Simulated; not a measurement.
# Cs6Ni6Cl18, r2SCAN +U: a self-consistent calculation at fixed positions

Program: an electronic-structure code (development build), plane waves with its own PAW datasets. The cell is a slab in vacuum. It was generated, and needn't be a real material.

## Input

Lengths are in Å, energies in eV and positions fractional. Keys for the starting density, mixing and convergence are left out.

```yaml
crystal:
  lattice:
    - [7.282685, 0.0, 0.0]
    - [0.02319, 5.94846, 0.0]
    - [0.0, 0.0, 30.073887]
  atoms:
    - { symbol: Cs, position: [0.204551, 0.748487, 0.167634], spin: 0.0 }
    - { symbol: Cs, position: [0.703593, 0.704821, 0.365012], spin: 0.0 }
    - { symbol: Cs, position: [0.129554, 0.727577, 0.563929], spin: 0.0 }
    - { symbol: Cs, position: [0.244993, 0.187272, 0.037762], spin: 0.0 }
    - { symbol: Cs, position: [0.724166, 0.237926, 0.228282], spin: 0.0 }
    - { symbol: Cs, position: [0.186666, 0.26441, 0.436708], spin: 0.0 }
    - { symbol: Ni, position: [0.751305, 0.995436, 0.099136], spin: 2.0 }
    - { symbol: Ni, position: [0.221708, 0.952736, 0.305289], spin: -2.0 }
    - { symbol: Ni, position: [0.657147, 0.991463, 0.509991], spin: 2.0 }
    - { symbol: Ni, position: [0.7043, 0.467761, 0.104776], spin: 2.0 }
    - { symbol: Ni, position: [0.211393, 0.497624, 0.301292], spin: 2.0 }
    - { symbol: Ni, position: [0.662598, 0.439105, 0.509566], spin: -2.0 }
    - { symbol: Cl, position: [0.946926, 0.257947, 0.130101], spin: 0.0 }
    - { symbol: Cl, position: [0.402944, 0.235078, 0.337334], spin: 0.0 }
    - { symbol: Cl, position: [0.884052, 0.25742, 0.539414], spin: 0.0 }
    - { symbol: Cl, position: [0.990775, 0.746348, 0.075217], spin: 0.0 }
    - { symbol: Cl, position: [0.443868, 0.716088, 0.267472], spin: 0.0 }
    - { symbol: Cl, position: [0.892319, 0.742354, 0.472296], spin: 0.0 }
    - { symbol: Cl, position: [0.7708, 0.249352, 0.035833], spin: 0.0 }
    - { symbol: Cl, position: [0.188114, 0.269544, 0.243507], spin: 0.0 }
    - { symbol: Cl, position: [0.636216, 0.245778, 0.444898], spin: 0.0 }
    - { symbol: Cl, position: [0.476433, 0.722207, 0.06851], spin: 0.0 }
    - { symbol: Cl, position: [0.948521, 0.755608, 0.271975], spin: 0.0 }
    - { symbol: Cl, position: [0.41398, 0.750969, 0.478655], spin: 0.0 }
    - { symbol: Cl, position: [0.517506, 0.219982, 0.132266], spin: 0.0 }
    - { symbol: Cl, position: [0.966097, 0.196159, 0.328079], spin: 0.0 }
    - { symbol: Cl, position: [0.465457, 0.229944, 0.540612], spin: 0.0 }
    - { symbol: Cl, position: [0.750082, 0.774542, 0.165536], spin: 0.0 }
    - { symbol: Cl, position: [0.193706, 0.725876, 0.35924], spin: 0.0 }
    - { symbol: Cl, position: [0.642226, 0.725679, 0.57523], spin: 0.0 }
kpoints:
  mp_grid: { grid: [3, 3, 1], shift: [0.0, 0.0, 0.0] }
magnetization:
  spin_polarized: true
scf:
  occupations: { method: fermi_dirac }
hamiltonian:
  pseudopotentials: { kind: paw }
  xc: r2scan
  hubbard:
    projectors: all-electron-ortho-atomic
    sites: [{ species: Ni, l: d, u_eff: 1.5 }]
basis:
  ecutwfc: 500
```

## Result

- Free energy: -88733.3877 eV per cell, -2957.7796 eV per atom (its zero depends on the PAW datasets)
- Energy extrapolated to zero smearing: -88733.3877 eV per cell
- Valence electrons: 288
- k-points at the start of the run: 5
- Spin: collinear

Electrons near each atom are the smooth valence density's integral over a sphere (radii in Å: Cs 1.40, Ni 1.38, Cl 1.28). The spheres may overlap, only waves up to 11 Å⁻¹ are summed, and the values aren't ionic charges. The spin moments are the program's own, from other spheres that don't overlap.

| Atom | Electrons | Spin moment, μB |
|---|---|---|
| Cs 1 | 6.70 | 0.00 |
| Cs 2 | 6.69 | 0.00 |
| Cs 3 | 6.68 | 0.00 |
| Cs 4 | 6.69 | 0.00 |
| Cs 5 | 6.69 | 0.00 |
| Cs 6 | 6.69 | 0.00 |
| Ni 7 | 17.25 | 1.63 |
| Ni 8 | 17.41 | -1.59 |
| Ni 9 | 17.26 | 1.62 |
| Ni 10 | 17.27 | 1.62 |
| Ni 11 | 17.48 | 1.60 |
| Ni 12 | 17.61 | -1.56 |
| Cl 13 | 6.33 | 0.11 |
| Cl 14 | 6.30 | 0.01 |
| Cl 15 | 6.35 | -0.02 |
| Cl 16 | 6.25 | 0.08 |
| Cl 17 | 6.27 | 0.01 |
| Cl 18 | 6.23 | 0.00 |
| Cl 19 | 6.24 | 0.10 |
| Cl 20 | 6.30 | 0.01 |
| Cl 21 | 6.29 | -0.01 |
| Cl 22 | 6.22 | 0.07 |
| Cl 23 | 6.25 | 0.00 |
| Cl 24 | 6.24 | 0.02 |
| Cl 25 | 6.36 | 0.09 |
| Cl 26 | 6.25 | -0.01 |
| Cl 27 | 6.42 | -0.01 |
| Cl 28 | 6.26 | 0.09 |
| Cl 29 | 6.42 | -0.01 |
| Cl 30 | 6.21 | 0.01 |

Long-wave Fourier components of the smooth valence density, as its integral over the cell times exp(-iG·r), in electrons:

| h k l | d, Å | Re | Im |
|---|---|---|---|
| 0 0 1 | 30.074 | -47.3 | -138 |
| 0 0 2 | 15.037 | 39.5 | -37.1 |
| 0 0 3 | 10.025 | -32.9 | -15.2 |
| 0 0 4 | 7.519 | 18.9 | -88.9 |
| 1 0 0 | 7.283 | -12.8 | 30.7 |
| 1 0 1 | 7.078 | 1.57 | -0.61 |
| 1 0 -1 | 7.078 | 29.8 | 18.5 |
| 1 0 2 | 6.554 | 32.4 | 73.9 |
| 1 0 -2 | 6.554 | -90.6 | 54.0 |
| 0 0 5 | 6.015 | -104 | 17.5 |
| 0 1 0 | 5.949 | 0.27 | -2.95 |
| 1 0 3 | 5.892 | 66.8 | -66.2 |
| 1 0 -3 | 5.892 | -13.3 | -78.3 |
| 0 1 1 | 5.835 | 5.11 | -5.37 |

This state isn't known to be the ground state.
